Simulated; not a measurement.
# Yb2Fe4, PBE: a self-consistent calculation at fixed positions

Program: an electronic-structure code (development build), plane waves with its own PAW datasets. The cell is strained, with displaced atoms. It was generated, and needn't be a real material.

## Input

Lengths are in Å, energies in eV and positions fractional. Keys for the starting density, mixing and convergence are left out.

```yaml
crystal:
  lattice:
    - [0.000472, 3.582219, 3.581095]
    - [3.580436, -0.000158, 3.581725]
    - [3.582749, 3.585162, -0.002471]
  atoms:
    - { symbol: Yb, position: [0.993084, 0.979825, 0.005001] }
    - { symbol: Yb, position: [0.282796, 0.221797, 0.235748] }
    - { symbol: Fe, position: [0.596002, 0.655609, 0.569917] }
    - { symbol: Fe, position: [0.140025, 0.601232, 0.634816] }
    - { symbol: Fe, position: [0.643956, 0.61621, 0.124037] }
    - { symbol: Fe, position: [0.564347, 0.106786, 0.710948] }
kpoints:
  mp_grid: { grid: [4, 4, 4], shift: [0.0, 0.0, 0.0] }
magnetization:
  spin_polarized: false
scf:
  occupations: { method: fermi_dirac }
  lower_state_search: "off"
hamiltonian:
  pseudopotentials: { kind: paw }
  xc: pbe
basis:
  ecutwfc: 420
```

## Result

- Free energy: -45509.9929 eV per cell, -7584.9988 eV per atom (its zero depends on the PAW datasets)
- Energy extrapolated to zero smearing: -45509.7276 eV per cell
- Valence electrons: 112
- k-points at the start of the run: 36
- Spin: not polarised

Electrons near each atom are the smooth valence density's integral over a sphere (radii in Å: Yb 1.40, Fe 1.40). The spheres may overlap, only waves up to 11 Å⁻¹ are summed, and the values aren't ionic charges.

| Atom | Electrons |
|---|---|
| Yb 1 | 22.29 |
| Yb 2 | 22.36 |
| Fe 3 | 15.97 |
| Fe 4 | 15.88 |
| Fe 5 | 15.96 |
| Fe 6 | 15.96 |

Long-wave Fourier components of the smooth valence density, as its integral over the cell times exp(-iG·r), in electrons:

| h k l | d, Å | Re | Im |
|---|---|---|---|
| 0 0 1 | 4.140 | 6.36 | -0.59 |
| 0 1 0 | 4.136 | 4.89 | 3.02 |
| 1 1 1 | 4.136 | -5.56 | 6.72 |
| 1 0 0 | 4.135 | -7.66 | -5.04 |
| 1 0 1 | 3.584 | 7.86 | 3.96 |
| 1 1 0 | 3.583 | -7.89 | 2.08 |
| 0 1 1 | 3.581 | 8.04 | -3.99 |
| 0 1 -1 | 2.535 | 29.4 | -6.26 |
| 1 1 2 | 2.534 | 29.6 | -8.58 |
| 1 0 -1 | 2.534 | 24.5 | 4.93 |
| 2 1 1 | 2.533 | 29.5 | -1.95 |
| 1 -1 0 | 2.532 | 27.9 | -4.90 |
| 1 2 1 | 2.532 | 28.3 | 6.47 |
| 1 0 2 | 2.162 | 20.7 | 23.1 |

This state isn't known to be the ground state.
